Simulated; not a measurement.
# InGe3Zr2, a composed functional: a self-consistent calculation at fixed positions

Program: an electronic-structure code (development build), plane waves with its own PAW datasets. The cell is a crystal's, with a point defect. It was generated, and needn't be a real material.

## Input

Lengths are in Å, energies in eV and positions fractional. Keys for the starting density, mixing and convergence are left out.

```yaml
crystal:
  lattice:
    - [3.79021, -0.001605, 0.014195]
    - [1.898276, -7.488663, 0.022863]
    - [-0.014087, 0.007918, -3.811899]
  atoms:
    - { symbol: In, position: [0.779154, 0.47912, 0.72596] }
    - { symbol: Ge, position: [0.236951, 0.510407, 0.302283] }
    - { symbol: Zr, position: [0.097793, 0.7723, 0.756002] }
    - { symbol: Zr, position: [0.935692, 0.214871, 0.231165] }
    - { symbol: Ge, position: [0.462649, 0.114984, 0.7628] }
    - { symbol: Ge, position: [0.559854, 0.885614, 0.249217] }
kpoints:
  mp_grid: { grid: [5, 3, 5], shift: [0.0, 0.0, 0.0] }
magnetization:
  spin_polarized: false
scf:
  occupations: { method: tetrahedron }
  lower_state_search: "off"
hamiltonian:
  pseudopotentials: { kind: paw }
  xc:
    exchange: { pbe: { weight: 1.0, kappa: 0.779, mu: 0.1286 } }
    correlation: pbe
basis:
  ecutwfc: 420
```

## Result

- Free energy: -26522.1134 eV per cell, -4420.3522 eV per atom (its zero depends on the PAW datasets)
- Valence electrons: 79
- k-points at the start of the run: 38
- Spin: not polarised

Electrons near each atom are the smooth valence density's integral over a sphere (radii in Å: In 1.40, Ge 1.40, Zr 1.40). The spheres may overlap, only waves up to 11 Å⁻¹ are summed, and the values aren't ionic charges.

| Atom | Electrons |
|---|---|
| In 1 | 11.93 |
| Ge 2 | 13.30 |
| Zr 3 | 10.15 |
| Zr 4 | 10.21 |
| Ge 5 | 13.17 |
| Ge 6 | 13.15 |

Long-wave Fourier components of the smooth valence density, as its integral over the cell times exp(-iG·r), in electrons:

| h k l | d, Å | Re | Im |
|---|---|---|---|
| 0 1 0 | 7.488 | -1.33 | -0.56 |
| 0 0 1 | 3.812 | -2.78 | -1.35 |
| 0 2 0 | 3.744 | 8.27 | -0.23 |
| 1 1 0 | 3.675 | -11.0 | 2.71 |
| 1 0 0 | 3.674 | -5.19 | -1.90 |
| 0 1 -1 | 3.403 | 3.38 | -2.11 |
| 0 1 1 | 3.391 | 7.60 | -0.11 |
| 1 2 0 | 3.020 | -16.9 | -1.36 |
| 1 -1 0 | 3.017 | -17.5 | 3.67 |
| 0 2 -1 | 2.677 | -16.0 | 1.66 |
| 0 2 1 | 2.666 | 7.01 | -3.16 |
| 1 1 -1 | 2.657 | -0.30 | -2.81 |
| 1 0 -1 | 2.653 | 4.29 | 2.21 |
| 1 0 1 | 2.637 | -5.25 | 1.55 |

This state isn't known to be the ground state.
